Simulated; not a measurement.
# F6TiTl, r2SCAN: a self-consistent calculation at fixed positions

Program: an electronic-structure code (development build), plane waves with its own PAW datasets. The cell is a known structure type with other elements put in, then strained and with its atoms displaced. It was generated, and needn't be a real material.

## Input

Lengths are in Å, energies in eV and positions fractional. Keys for the starting density, mixing and convergence are left out.

```yaml
crystal:
  lattice:
    - [-0.095946, 4.184049, 4.235583]
    - [4.121915, -0.004549, 4.144186]
    - [4.069285, 4.040022, 0.048081]
  atoms:
    - { symbol: F, position: [0.787971, 0.217971, 0.211589] }
    - { symbol: F, position: [0.212133, 0.793271, 0.198093] }
    - { symbol: F, position: [0.227316, 0.802329, 0.783726] }
    - { symbol: F, position: [0.794979, 0.210015, 0.784214] }
    - { symbol: F, position: [0.186661, 0.216456, 0.797204] }
    - { symbol: F, position: [0.770367, 0.791346, 0.237735] }
    - { symbol: Ti, position: [0.007118, 0.988469, 0.992384] }
    - { symbol: Tl, position: [0.488112, 0.504272, 0.49226] }
kpoints:
  mp_grid: { grid: [4, 4, 4], shift: [0.5, 0.0, 0.5] }
magnetization:
  spin_polarized: false
scf:
  occupations: { method: fermi_dirac, width: 0.0998 }
  lower_state_search: "off"
hamiltonian:
  pseudopotentials: { kind: paw }
  xc: r2scan
basis:
  ecutwfc: 500
```

## Result

- Free energy: -18825.5843 eV per cell, -2353.1980 eV per atom (its zero depends on the PAW datasets)
- Energy extrapolated to zero smearing: -18825.5399 eV per cell
- Valence electrons: 67
- k-points at the start of the run: 32
- Spin: not polarised

Electrons near each atom are the smooth valence density's integral over a sphere (radii in Å: F 0.96, Ti 1.40, Tl 1.40). The spheres may overlap, only waves up to 11 Å⁻¹ are summed, and the values aren't ionic charges.

| Atom | Electrons |
|---|---|
| F 1 | 6.76 |
| F 2 | 6.85 |
| F 3 | 6.87 |
| F 4 | 6.81 |
| F 5 | 6.83 |
| F 6 | 6.77 |
| Ti 7 | 14.78 |
| Tl 8 | 10.99 |

Long-wave Fourier components of the smooth valence density, as its integral over the cell times exp(-iG·r), in electrons:

| h k l | d, Å | Re | Im |
|---|---|---|---|
| 1 0 0 | 4.909 | 8.72 | -0.77 |
| 0 1 0 | 4.768 | 9.28 | 0.52 |
| 1 1 1 | 4.760 | 10.8 | -0.55 |
| 0 0 1 | 4.686 | 8.27 | -0.10 |
| 1 1 0 | 4.164 | 31.4 | -2.34 |
| 0 1 1 | 4.141 | 31.2 | 0.62 |
| 1 0 1 | 4.111 | 31.5 | 0.65 |
| 2 1 1 | 2.975 | 5.98 | -1.42 |
| 1 -1 0 | 2.971 | 5.26 | 1.58 |
| 1 0 -1 | 2.950 | 5.12 | -3.06 |
| 1 2 1 | 2.922 | 6.12 | 3.34 |
| 0 1 -1 | 2.878 | 5.16 | -1.39 |
| 1 1 2 | 2.867 | 5.50 | 0.68 |
| 2 1 0 | 2.545 | -2.49 | -2.86 |

This state isn't known to be the ground state.
